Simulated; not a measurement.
# Sb2Ni2O2C2, r2SCAN: a self-consistent calculation at fixed positions

Program: an electronic-structure code (development build), plane waves with its own PAW datasets. The cell is a known structure type with other elements put in, then strained and with its atoms displaced. It was generated, and needn't be a real material.

## Input

Lengths are in Å, energies in eV and positions fractional. Keys for the starting density, mixing and convergence are left out.

```yaml
crystal:
  lattice:
    - [3.717062, -0.02149, -0.046954]
    - [-0.02149, 3.797469, -0.007814]
    - [-0.093998, -0.015642, 7.570927]
  atoms:
    - { symbol: Sb, position: [0.263638, 0.262067, 0.145453] }
    - { symbol: Sb, position: [0.74009, 0.753598, 0.852924] }
    - { symbol: Ni, position: [0.775876, 0.241641, 0.494836] }
    - { symbol: Ni, position: [0.262625, 0.757839, 0.514955] }
    - { symbol: O, position: [0.774985, 0.256849, 0.021352] }
    - { symbol: O, position: [0.256475, 0.741536, 0.000736] }
    - { symbol: C, position: [0.240277, 0.263507, 0.621493] }
    - { symbol: C, position: [0.763441, 0.759437, 0.376369] }
kpoints:
  mp_grid: { grid: [5, 5, 3], shift: [0.5, 0.5, 0.0] }
magnetization:
  spin_polarized: true
scf:
  occupations: { method: fermi_dirac }
hamiltonian:
  pseudopotentials: { kind: paw }
  xc: r2scan
basis:
  ecutwfc: 500
```

## Result

- Free energy: -26321.6629 eV per cell, -3290.2079 eV per atom (its zero depends on the PAW datasets)
- Energy extrapolated to zero smearing: -26321.6114 eV per cell
- Valence electrons: 86
- k-points at the start of the run: 38
- Spin: collinear, with every site's spin moment under 0.01 μB

Electrons near each atom are the smooth valence density's integral over a sphere (radii in Å: Sb 1.40, Ni 1.38, O 0.95, C 1.06). The spheres may overlap, only waves up to 11 Å⁻¹ are summed, and the values aren't ionic charges.

| Atom | Electrons |
|---|---|
| Sb 1 | 13.12 |
| Sb 2 | 12.94 |
| Ni 3 | 17.96 |
| Ni 4 | 17.91 |
| O 5 | 5.80 |
| O 6 | 5.79 |
| C 7 | 3.53 |
| C 8 | 3.46 |

Long-wave Fourier components of the smooth valence density, as its integral over the cell times exp(-iG·r), in electrons:

| h k l | d, Å | Re | Im |
|---|---|---|---|
| 0 0 1 | 7.569 | -11.8 | 0.29 |
| 0 1 0 | 3.797 | 0.43 | 0.02 |
| 0 0 2 | 3.784 | 33.7 | -3.25 |
| 1 0 0 | 3.716 | 0.70 | -0.20 |
| 0 1 -1 | 3.400 | 11.9 | -0.49 |
| 0 1 1 | 3.388 | -16.2 | 0.60 |
| 1 0 -1 | 3.369 | 7.39 | 0.11 |
| 1 0 1 | 3.303 | -10.8 | -0.15 |
| 0 1 -2 | 2.686 | 18.2 | -1.24 |
| 1 0 -2 | 2.685 | 23.4 | -0.73 |
| 0 1 2 | 2.675 | -16.1 | 0.76 |
| 1 -1 0 | 2.671 | -13.7 | 4.84 |
| 1 1 0 | 2.641 | 13.8 | -2.51 |
| 1 0 2 | 2.619 | -19.1 | 0.11 |

This state isn't known to be the ground state.
